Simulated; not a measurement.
# InSbTeSe2, a composed functional: a self-consistent calculation at fixed positions

Program: an electronic-structure code (development build), plane waves with its own PAW datasets. The cell is a crystal's, with a point defect. It was generated, and needn't be a real material.

## Input

Lengths are in Å, energies in eV and positions fractional. Keys for the starting density, mixing and convergence are left out.

```yaml
crystal:
  lattice:
    - [2.08329, 3.634243, -0.000384]
    - [-2.10117, 3.644566, 0.003377]
    - [-0.003032, -2.422137, 10.007477]
  atoms:
    - { symbol: In, position: [0.346373, 0.393182, 0.162603] }
    - { symbol: Sb, position: [0.596517, 0.576506, 0.801512] }
    - { symbol: Te, position: [0.232688, 0.191431, 0.626279] }
    - { symbol: Se, position: [0.807265, 0.787064, 0.345518] }
    - { symbol: Se, position: [0.033768, 0.976185, 0.995666] }
kpoints:
  mp_grid: { grid: [5, 5, 2], shift: [0.0, 0.5, 0.5] }
magnetization:
  spin_polarized: false
scf:
  occupations: { method: fermi_dirac }
  lower_state_search: "off"
hamiltonian:
  pseudopotentials: { kind: paw }
  xc: { exchange: { b88: 0.25, pbe: 0.75 }, correlation: vwn5 }
basis:
  ecutwfc: 420
```

## Result

- Free energy: -30274.9801 eV per cell, -6054.9960 eV per atom (its zero depends on the PAW datasets)
- Energy extrapolated to zero smearing: -30274.9678 eV per cell
- Valence electrons: 76
- k-points at the start of the run: 25
- Spin: not polarised

Electrons near each atom are the smooth valence density's integral over a sphere (radii in Å: In 1.40, Sb 1.40, Te 1.40, Se 1.40). The spheres may overlap, only waves up to 11 Å⁻¹ are summed, and the values aren't ionic charges.

| Atom | Electrons |
|---|---|
| In 1 | 11.24 |
| Sb 2 | 12.95 |
| Te 3 | 14.06 |
| Se 4 | 14.85 |
| Se 5 | 15.01 |

Long-wave Fourier components of the smooth valence density, as its integral over the cell times exp(-iG·r), in electrons:

| h k l | d, Å | Re | Im |
|---|---|---|---|
| 0 0 1 | 10.008 | 6.89 | 1.37 |
| 0 0 2 | 5.004 | -5.73 | -1.14 |
| 1 1 -1 | 3.613 | 0.71 | -6.12 |
| 0 1 0 | 3.610 | 2.96 | 2.81 |
| 1 0 0 | 3.594 | 4.08 | -3.28 |
| 1 1 0 | 3.538 | -3.39 | 0.70 |
| 0 1 -1 | 3.532 | -6.47 | 2.81 |
| 1 0 -1 | 3.520 | -2.12 | 2.67 |
| 0 0 3 | 3.336 | 14.4 | -0.68 |
| 0 1 1 | 3.274 | 8.92 | -1.07 |
| 1 1 -2 | 3.274 | 10.2 | -3.80 |
| 1 0 1 | 3.259 | 8.69 | -8.92 |
| 1 1 1 | 3.114 | 46.1 | 6.59 |
| 0 1 -2 | 3.107 | 45.3 | -3.32 |

This state isn't known to be the ground state.
